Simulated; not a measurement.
# Cu2Ag2S2, r2SCAN +U: a self-consistent calculation at fixed positions

Program: an electronic-structure code (development build), plane waves with its own PAW datasets. The cell matches entry 9011275 of the Crystallography Open Database, at 0.968 times its volume per atom.

## Input

Lengths are in Å, energies in eV and positions fractional. Keys for the starting density, mixing and convergence are left out.

```yaml
crystal:
  lattice:
    - [2.00742261, 3.27250935, 0.0]
    - [2.00742261, -3.27250935, 0.0]
    - [0.0, 0.0, -7.88033307]
  atoms:
    - { symbol: Cu, position: [0.4328, 0.5672, 0.7514] }
    - { symbol: Cu, position: [0.5672, 0.4328, 0.2514] }
    - { symbol: Ag, position: [0.995, 0.005, 0.5] }
    - { symbol: Ag, position: [0.005, 0.995, 0.0] }
    - { symbol: S, position: [0.7859, 0.2141, 0.7516] }
    - { symbol: S, position: [0.2141, 0.7859, 0.2516] }
kpoints:
  mp_grid: { grid: [5, 5, 3], shift: [0.0, 0.0, 0.0] }
magnetization:
  spin_polarized: false
scf:
  occupations: { method: fermi_dirac }
hamiltonian:
  pseudopotentials: { kind: paw }
  xc: r2scan
  hubbard:
    projectors: all-electron-ortho-atomic
    sites: [{ species: Cu, l: d, u_eff: 2.72 }]
basis:
  ecutwfc: 500
```

## Result

- Free energy: -30282.4945 eV per cell, -5047.0824 eV per atom (its zero depends on the PAW datasets)
- Energy extrapolated to zero smearing: -30282.4943 eV per cell
- Valence electrons: 88
- k-points at the start of the run: 18
- Spin: not polarised

Electrons near each atom are the smooth valence density's integral over a sphere (radii in Å: Cu 1.40, Ag 1.40, S 1.32). The spheres may overlap, only waves up to 11 Å⁻¹ are summed, and the values aren't ionic charges.

| Atom | Electrons |
|---|---|
| Cu 1 | 18.82 |
| Cu 2 | 18.82 |
| Ag 3 | 18.05 |
| Ag 4 | 18.05 |
| S 5 | 5.61 |
| S 6 | 5.61 |

Eigenvalues of the Hubbard occupation matrices (for one spin):

- Cu 1 3d: 0.97 0.98 0.98 0.99 0.99
- Cu 2 3d: 0.97 0.98 0.98 0.99 0.99

Long-wave Fourier components of the smooth valence density, as the integral over the cell of the density times exp(-iG·r), in electrons:

| h k l | d, Å | Re | Im |
|---|---|---|---|
| 0 0 2 | 3.940 | -10.2 | 0.71 |
| 0 1 0 | 3.422 | 0.84 | 0.00 |
| 1 0 0 | 3.422 | 0.84 | 0.00 |
| 1 -1 0 | 3.272 | 41.4 | 0.00 |
| 0 1 1 | 3.139 | -6.72 | 0.87 |
| 0 1 -1 | 3.139 | 6.72 | 0.87 |
| 1 0 1 | 3.139 | 6.72 | -0.87 |
| 1 0 -1 | 3.139 | -6.72 | -0.87 |
| 1 -1 1 | 3.022 | -24.2 | -1.38 |
| 1 -1 -1 | 3.022 | 24.2 | -1.38 |
| 0 1 2 | 2.584 | 46.3 | -0.42 |
| 0 1 -2 | 2.584 | 46.3 | 0.42 |
| 1 0 2 | 2.584 | 46.3 | -0.42 |
| 1 0 -2 | 2.584 | 46.3 | 0.42 |

This state isn't known to be the ground state.
